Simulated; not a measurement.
# Ge4Ca2Be4, r2SCAN: a self-consistent calculation at fixed positions

Program: an electronic-structure code (development build), plane waves with its own PAW datasets. The cell is strained, with displaced atoms. It was generated, and needn't be a real material.

## Input

Lengths are in Å, energies in eV and positions fractional. Keys for the starting density, mixing and convergence are left out.

```yaml
crystal:
  lattice:
    - [3.594431, -0.052573, 0.013692]
    - [-0.052573, 3.968753, -0.018827]
    - [0.033787, -0.046459, 9.958668]
  atoms:
    - { symbol: Ge, position: [0.236968, 0.257464, 0.377206] }
    - { symbol: Ge, position: [0.77948, 0.739989, 0.625937] }
    - { symbol: Ca, position: [0.242796, 0.261624, 0.738396] }
    - { symbol: Ca, position: [0.764847, 0.761856, 0.246955] }
    - { symbol: Be, position: [0.242023, 0.249464, 0.111877] }
    - { symbol: Be, position: [0.761802, 0.770946, 0.887686] }
    - { symbol: Ge, position: [0.737794, 0.221148, 0.00316] }
    - { symbol: Ge, position: [0.232953, 0.70329, 0.006505] }
    - { symbol: Be, position: [0.742786, 0.263453, 0.49857] }
    - { symbol: Be, position: [0.259247, 0.75821, 0.49109] }
kpoints:
  mp_grid: { grid: [5, 5, 2], shift: [0.0, 0.5, 0.0] }
magnetization:
  spin_polarized: false
scf:
  occupations: { method: fermi_dirac }
  lower_state_search: "off"
hamiltonian:
  pseudopotentials: { kind: paw }
  xc: r2scan
basis:
  ecutwfc: 500
```

## Result

- Free energy: -21229.1218 eV per cell, -2122.9122 eV per atom (its zero depends on the PAW datasets)
- Energy extrapolated to zero smearing: -21229.1027 eV per cell
- Valence electrons: 84
- k-points at the start of the run: 26
- Spin: not polarised

Electrons near each atom are the smooth valence density's integral over a sphere (radii in Å: Ge 1.40, Ca 1.40, Be 1.31). The spheres may overlap, only waves up to 11 Å⁻¹ are summed, and the values aren't ionic charges.

| Atom | Electrons |
|---|---|
| Ge 1 | 13.43 |
| Ge 2 | 13.38 |
| Ca 3 | 8.58 |
| Ca 4 | 8.61 |
| Be 5 | 2.57 |
| Be 6 | 2.39 |
| Ge 7 | 13.57 |
| Ge 8 | 13.56 |
| Be 9 | 2.24 |
| Be 10 | 2.18 |

Long-wave Fourier components of the smooth valence density, as its integral over the cell times exp(-iG·r), in electrons:

| h k l | d, Å | Re | Im |
|---|---|---|---|
| 0 0 1 | 9.958 | 6.39 | -0.77 |
| 0 0 2 | 4.979 | 11.7 | -2.75 |
| 0 1 0 | 3.967 | -2.32 | -0.34 |
| 0 1 -1 | 3.697 | 3.05 | 1.40 |
| 0 1 1 | 3.674 | -3.32 | -0.46 |
| 1 0 0 | 3.593 | 4.12 | -0.15 |
| 1 0 1 | 3.388 | -5.06 | 1.29 |
| 1 0 -1 | 3.373 | 2.08 | 0.37 |
| 0 0 3 | 3.319 | 33.6 | -2.31 |
| 0 1 -2 | 3.117 | -19.4 | -1.24 |
| 0 1 2 | 3.089 | 17.1 | -0.28 |
| 1 0 2 | 2.924 | 16.4 | -1.45 |
| 1 0 -2 | 2.904 | -17.3 | 0.71 |
| 1 -1 0 | 2.701 | 9.93 | 2.10 |

This state isn't known to be the ground state.
